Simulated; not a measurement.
# RbZn4As3, a composed functional: a self-consistent calculation at fixed positions

Program: an electronic-structure code (development build), plane waves with its own PAW datasets. The cell is a known structure type with other elements put in, then strained and with its atoms displaced. It was generated, and needn't be a real material.

## Input

Lengths are in Å, energies in eV and positions fractional. Keys for the starting density, mixing and convergence are left out.

```yaml
crystal:
  lattice:
    - [4.004581, 0.047497, -0.019658]
    - [0.047497, 4.070696, 0.090878]
    - [-0.048761, 0.225422, 9.908847]
  atoms:
    - { symbol: Rb, position: [0.002803, 0.993926, 0.499175] }
    - { symbol: Zn, position: [0.01752, 0.513395, 0.165318] }
    - { symbol: Zn, position: [0.506327, 0.016308, 0.155418] }
    - { symbol: Zn, position: [0.99529, 0.50134, 0.844407] }
    - { symbol: Zn, position: [0.48655, 0.01245, 0.849069] }
    - { symbol: As, position: [0.499579, 0.519434, 0.286246] }
    - { symbol: As, position: [0.486233, 0.509962, 0.717978] }
    - { symbol: As, position: [0.005401, 0.018858, 0.000765] }
kpoints:
  mp_grid: { grid: [3, 3, 1], shift: [0, 0, 0] }
magnetization:
  spin_polarized: false
scf:
  occupations: { method: fermi_dirac }
hamiltonian:
  pseudopotentials: { kind: paw }
  xc:
    exchange: pbe
    correlation: pbe
    exx: [{ coeff: 0.209, omega: 0.634 }, { coeff: 0.14 }]
basis:
  ecutwfc: 420
```

## Result

The hybrid ran on the mesh above. Its free energy and density were then corrected to a 5×5×2 mesh, by adding the change that a PBE run showed between the two meshes.

- Free energy: -31118.0225 eV per cell, -3889.7528 eV per atom (its zero depends on the PAW datasets)
- Valence electrons: 102
- k-points at the start of the run: 5
- Spin: not polarised

Electrons near each atom are the smooth valence density's integral over a sphere (radii in Å: Rb 1.40, Zn 1.40, As 1.40). The spheres may overlap, only waves up to 11 Å⁻¹ are summed, and the values aren't ionic charges.

| Atom | Electrons |
|---|---|
| Rb 1 | 7.44 |
| Zn 2 | 11.51 |
| Zn 3 | 11.46 |
| Zn 4 | 11.51 |
| Zn 5 | 11.48 |
| As 6 | 14.40 |
| As 7 | 14.36 |
| As 8 | 14.49 |

Long-wave Fourier components of the smooth valence density, as its integral over the cell times exp(-iG·r), in electrons:

| h k l | d, Å | Re | Im |
|---|---|---|---|
| 0 0 1 | 9.901 | 25.4 | -0.58 |
| 0 0 2 | 4.950 | -20.1 | 1.31 |
| 0 1 0 | 4.067 | -6.49 | 0.17 |
| 1 0 0 | 4.004 | -6.43 | -2.77 |
| 0 1 1 | 3.823 | 12.9 | -2.65 |
| 1 0 -1 | 3.725 | 9.62 | -0.53 |
| 0 1 -1 | 3.703 | 10.6 | -2.47 |
| 1 0 1 | 3.698 | 11.1 | -0.91 |
| 0 0 3 | 3.300 | -15.7 | 1.60 |
| 0 1 2 | 3.215 | 35.8 | -3.53 |
| 1 0 -2 | 3.129 | 32.6 | 1.11 |
| 1 0 2 | 3.097 | 31.6 | 0.68 |
| 0 1 -2 | 3.075 | 34.4 | -1.78 |
| 1 1 0 | 2.888 | 0.65 | 0.17 |

This state isn't known to be the ground state.
